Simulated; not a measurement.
# Se4Y4F4, PBE: a self-consistent calculation at fixed positions

Program: an electronic-structure code (development build), plane waves with its own PAW datasets. The cell is strained, with displaced atoms. It was generated, and needn't be a real material.

## Input

Lengths are in Å, energies in eV and positions fractional. Keys for the starting density, mixing and convergence are left out.

```yaml
crystal:
  lattice:
    - [9.733099, 0.102907, 0.133395]
    - [0.065552, 6.560408, -0.183725]
    - [0.054908, -0.11872, 4.013935]
  atoms:
    - { symbol: Se, position: [0.436284, 0.202582, 0.279897] }
    - { symbol: Se, position: [0.560658, 0.793203, 0.754383] }
    - { symbol: Se, position: [0.870507, 0.260122, 0.247073] }
    - { symbol: Se, position: [0.071723, 0.726325, 0.745324] }
    - { symbol: "Y", position: [0.169989, 0.021845, 0.309568] }
    - { symbol: "Y", position: [0.822263, 0.001557, 0.704996] }
    - { symbol: "Y", position: [0.642721, 0.459148, 0.242469] }
    - { symbol: "Y", position: [0.34598, 0.531145, 0.706006] }
    - { symbol: F, position: [0.484499, 0.100225, 0.750422] }
    - { symbol: F, position: [0.54974, 0.900102, 0.265534] }
    - { symbol: F, position: [0.969512, 0.394755, 0.787153] }
    - { symbol: F, position: [0.07342, 0.547914, 0.207714] }
kpoints:
  mp_grid: { grid: [2, 3, 5], shift: [0.5, 0.0, 0.5] }
magnetization:
  spin_polarized: false
scf:
  occupations: { method: fermi_dirac }
  lower_state_search: "off"
hamiltonian:
  pseudopotentials: { kind: paw }
  xc: pbe
basis:
  ecutwfc: 420
```

## Result

- Free energy: -40504.7991 eV per cell, -3375.3999 eV per atom (its zero depends on the PAW datasets)
- Energy extrapolated to zero smearing: -40504.7302 eV per cell
- Valence electrons: 136
- k-points at the start of the run: 15
- Spin: not polarised

Electrons near each atom are the smooth valence density's integral over a sphere (radii in Å: Se 1.40, Y 1.40, F 0.96). The spheres may overlap, only waves up to 11 Å⁻¹ are summed, and the values aren't ionic charges.

| Atom | Electrons |
|---|---|
| Se 1 | 15.21 |
| Se 2 | 15.17 |
| Se 3 | 15.23 |
| Se 4 | 14.95 |
| Y 5 | 8.73 |
| Y 6 | 8.89 |
| Y 7 | 8.98 |
| Y 8 | 8.86 |
| F 9 | 6.74 |
| F 10 | 6.73 |
| F 11 | 6.64 |
| F 12 | 6.64 |

Long-wave Fourier components of the smooth valence density, as its integral over the cell times exp(-iG·r), in electrons:

| h k l | d, Å | Re | Im |
|---|---|---|---|
| 1 0 0 | 9.729 | -7.14 | 3.70 |
| 0 1 0 | 6.551 | 4.36 | -4.11 |
| 1 1 0 | 5.489 | -4.97 | 4.21 |
| 1 -1 0 | 5.380 | -21.6 | 3.19 |
| 2 0 0 | 4.864 | 35.1 | -2.64 |
| 0 0 1 | 4.008 | -5.68 | 0.20 |
| 2 1 0 | 3.947 | 42.2 | 8.28 |
| 2 -1 0 | 3.865 | -40.9 | -4.65 |
| 1 0 1 | 3.743 | 6.94 | 5.83 |
| 1 0 -1 | 3.669 | 0.78 | -0.16 |
| 0 1 -1 | 3.511 | 32.0 | 0.97 |
| 0 1 1 | 3.334 | -42.7 | 1.23 |
| 1 -1 1 | 3.316 | -23.9 | 3.08 |
| 1 1 -1 | 3.288 | 12.5 | 0.44 |

This state isn't known to be the ground state.
